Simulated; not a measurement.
# LaGeS4Li2, PBE: a self-consistent calculation at fixed positions

Program: an electronic-structure code (development build), plane waves with its own PAW datasets. The cell is a known structure type with other elements put in, then strained and with its atoms displaced. It was generated, and needn't be a real material.

## Input

Lengths are in Å, energies in eV and positions fractional. Keys for the starting density, mixing and convergence are left out.

```yaml
crystal:
  lattice:
    - [-3.255764, 3.290525, 3.861505]
    - [3.19554, -3.288148, 3.808268]
    - [3.311595, 3.34398, -3.859483]
  atoms:
    - { symbol: La, position: [0.983928, 0.010014, 0.988401] }
    - { symbol: Ge, position: [0.507828, 0.487501, 0.978186] }
    - { symbol: S, position: [0.47127, 0.480698, 0.607104] }
    - { symbol: S, position: [0.544988, 0.148589, 0.013366] }
    - { symbol: S, position: [0.860805, 0.87123, 0.380111] }
    - { symbol: S, position: [0.107137, 0.468901, 0.937295] }
    - { symbol: Li, position: [0.740408, 0.225021, 0.488314] }
    - { symbol: Li, position: [0.260174, 0.741611, 0.50554] }
kpoints:
  mp_grid: { grid: [4, 4, 4], shift: [0.0, 0.5, 0.5] }
magnetization:
  spin_polarized: false
scf:
  occupations: { method: fermi_dirac }
  lower_state_search: "off"
hamiltonian:
  pseudopotentials: { kind: paw }
  xc: pbe
basis:
  ecutwfc: 420
```

## Result

- Free energy: -14571.6707 eV per cell, -1821.4588 eV per atom (its zero depends on the PAW datasets)
- Energy extrapolated to zero smearing: -14571.6079 eV per cell
- Valence electrons: 55
- k-points at the start of the run: 32
- Spin: not polarised

Electrons near each atom are the smooth valence density's integral over a sphere (radii in Å: La 1.40, Ge 1.40, S 1.32, Li 1.40). The spheres may overlap, only waves up to 11 Å⁻¹ are summed, and the values aren't ionic charges.

| Atom | Electrons |
|---|---|
| La 1 | 8.15 |
| Ge 2 | 13.46 |
| S 3 | 5.47 |
| S 4 | 5.47 |
| S 5 | 5.40 |
| S 6 | 5.40 |
| Li 7 | 3.08 |
| Li 8 | 2.76 |

Long-wave Fourier components of the smooth valence density, as its integral over the cell times exp(-iG·r), in electrons:

| h k l | d, Å | Re | Im |
|---|---|---|---|
| 1 0 0 | 5.019 | -7.27 | 2.47 |
| 0 1 -1 | 5.015 | -7.50 | 0.19 |
| 1 0 -1 | 5.000 | -8.19 | 2.15 |
| 0 1 0 | 4.923 | -7.51 | -3.17 |
| 0 0 1 | 4.685 | 15.5 | 3.05 |
| 1 -1 0 | 4.606 | 16.0 | 1.41 |
| 1 1 -1 | 3.834 | 3.79 | -1.54 |
| 1 -1 1 | 3.317 | 8.37 | 0.14 |
| 1 -1 -1 | 3.253 | 10.3 | -1.88 |
| 1 1 -2 | 2.983 | 17.2 | 5.47 |
| 2 0 -1 | 2.964 | 16.0 | -10.1 |
| 1 1 0 | 2.952 | 16.0 | 7.80 |
| 0 2 -1 | 2.930 | 15.6 | -6.41 |
| 0 1 -2 | 2.780 | -4.51 | -3.23 |

This state isn't known to be the ground state.
